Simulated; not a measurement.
# SnMn3N, HSE06: a self-consistent calculation at fixed positions

Program: an electronic-structure code (development build), plane waves with its own PAW datasets. The cell is strained, with displaced atoms. It was generated, and needn't be a real material.

## Input

Lengths are in Å, energies in eV and positions fractional. Keys for the starting density, mixing and convergence are left out.

```yaml
crystal:
  lattice:
    - [4.166519, -0.011902, 0.012633]
    - [-0.011902, 4.157163, -0.00119]
    - [0.012633, -0.00119, 4.151748]
  atoms:
    - { symbol: Sn, position: [0.993082, 0.990523, 0.010665] }
    - { symbol: Mn, position: [0.972796, 0.488229, 0.513772], spin: 4.5 }
    - { symbol: Mn, position: [0.506109, 0.026543, 0.482037], spin: 4.5 }
    - { symbol: Mn, position: [0.484951, 0.50026, 0.014421], spin: 4.5 }
    - { symbol: "N", position: [0.499071, 0.490434, 0.513911] }
kpoints:
  mp_grid: { grid: [4, 4, 4], shift: [0, 0, 0] }
magnetization:
  spin_polarized: true
scf:
  occupations: { method: cold, width: 0.1394 }
hamiltonian:
  pseudopotentials: { kind: paw }
  xc: hse06
basis:
  ecutwfc: 420
```

## Result

- Free energy: -18107.3011 eV per cell, -3621.4602 eV per atom (its zero depends on the PAW datasets)
- Energy extrapolated to zero smearing: -18107.3015 eV per cell
- Valence electrons: 64
- k-points at the start of the run: 36
- Spin: collinear
- Total spin moment of the cell: about 4.0 μB

Electrons near each atom are the smooth valence density's integral over a sphere (radii in Å: Sn 1.40, Mn 1.40, N 1.02). The spheres may overlap, only waves up to 11 Å⁻¹ are summed, and the values aren't ionic charges. The spin moments are the program's own, from other spheres that don't overlap.

| Atom | Electrons | Spin moment, μB |
|---|---|---|
| Sn 1 | 12.48 | -0.07 |
| Mn 2 | 14.43 | 3.59 |
| Mn 3 | 14.50 | -3.51 |
| Mn 4 | 14.39 | 3.71 |
| N 5 | 5.04 | -0.04 |

Long-wave Fourier components of the smooth valence density, as its integral over the cell times exp(-iG·r), in electrons:

| h k l | d, Å | Re | Im |
|---|---|---|---|
| 1 0 0 | 4.166 | -6.06 | 1.82 |
| 0 1 0 | 4.157 | -6.00 | -2.54 |
| 0 0 1 | 4.152 | -5.86 | -1.75 |
| 1 -1 0 | 2.951 | 1.27 | -1.65 |
| 1 0 1 | 2.950 | 1.19 | -0.62 |
| 0 1 -1 | 2.938 | 1.40 | 5.10 |
| 0 1 1 | 2.937 | 1.23 | 1.22 |
| 1 1 0 | 2.934 | 1.61 | 1.62 |
| 1 0 -1 | 2.932 | 1.51 | -4.86 |
| 1 -1 1 | 2.411 | 30.2 | 2.14 |
| 1 1 1 | 2.401 | 30.2 | 0.90 |
| 1 -1 -1 | 2.400 | 30.0 | 3.65 |
| 1 1 -1 | 2.392 | 29.1 | 2.39 |
| 2 0 0 | 2.083 | 30.6 | 4.01 |

This state isn't known to be the ground state.
